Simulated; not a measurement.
# K2F6Co2, r2SCAN: a self-consistent calculation at fixed positions

Program: an electronic-structure code (development build), plane waves with its own PAW datasets. The cell is strained, with displaced atoms. It was generated, and needn't be a real material.

## Input

Lengths are in Å, energies in eV and positions fractional. Keys for the starting density, mixing and convergence are left out.

```yaml
crystal:
  lattice:
    - [7.971749, -0.000444, -0.134215]
    - [-0.000222, 3.932243, -0.002383]
    - [-0.067107, -0.002383, 3.908814]
  atoms:
    - { symbol: K, position: [0.998075, 0.000205, 0.012522] }
    - { symbol: K, position: [0.496475, 0.006352, 0.9871] }
    - { symbol: F, position: [0.008811, 0.503453, 0.494222] }
    - { symbol: F, position: [0.502848, 0.501363, 0.508039] }
    - { symbol: F, position: [0.245378, 0.004844, 0.504683] }
    - { symbol: F, position: [0.747075, 0.986844, 0.496174] }
    - { symbol: F, position: [0.243569, 0.495076, 0.995703] }
    - { symbol: F, position: [0.753596, 0.496425, 0.013623] }
    - { symbol: Co, position: [0.244355, 0.503004, 0.50116] }
    - { symbol: Co, position: [0.756923, 0.502914, 0.513838] }
kpoints:
  mp_grid: { grid: [3, 5, 5], shift: [0.0, 0.0, 0.0] }
magnetization:
  spin_polarized: false
scf:
  occupations: { method: gaussian, width: 0.0135 }
  lower_state_search: "off"
hamiltonian:
  pseudopotentials: { kind: paw }
  xc: r2scan
basis:
  ecutwfc: 500
```

## Result

- Free energy: -18212.2637 eV per cell, -1821.2264 eV per atom (its zero depends on the PAW datasets)
- Energy extrapolated to zero smearing: -18212.2635 eV per cell
- Valence electrons: 94
- k-points at the start of the run: 38
- Spin: not polarised

Electrons near each atom are the smooth valence density's integral over a sphere (radii in Å: K 1.40, F 0.96, Co 1.39). The spheres may overlap, only waves up to 11 Å⁻¹ are summed, and the values aren't ionic charges.

| Atom | Electrons |
|---|---|
| K 1 | 7.85 |
| K 2 | 7.85 |
| F 3 | 6.78 |
| F 4 | 6.75 |
| F 5 | 6.77 |
| F 6 | 6.77 |
| F 7 | 6.77 |
| F 8 | 6.77 |
| Co 9 | 17.11 |
| Co 10 | 16.97 |

Long-wave Fourier components of the smooth valence density, as its integral over the cell times exp(-iG·r), in electrons:

| h k l | d, Å | Re | Im |
|---|---|---|---|
| 1 0 0 | 7.968 | 1.74 | -0.33 |
| 2 0 0 | 3.984 | -27.7 | -1.06 |
| 0 1 0 | 3.932 | -27.7 | 0.44 |
| 0 0 1 | 3.907 | -27.7 | 1.08 |
| 1 0 -1 | 3.556 | -0.65 | 1.58 |
| 1 -1 0 | 3.526 | -0.63 | -0.15 |
| 1 1 0 | 3.526 | -2.06 | 0.44 |
| 1 0 1 | 3.462 | -0.80 | -1.17 |
| 2 0 -1 | 2.838 | 23.2 | 2.01 |
| 2 -1 0 | 2.799 | 22.9 | 1.07 |
| 2 1 0 | 2.799 | 22.9 | 0.11 |
| 0 1 -1 | 2.773 | 22.8 | -0.50 |
| 0 1 1 | 2.770 | 22.8 | -2.22 |
| 2 0 1 | 2.743 | 22.5 | 0.44 |

This state isn't known to be the ground state.
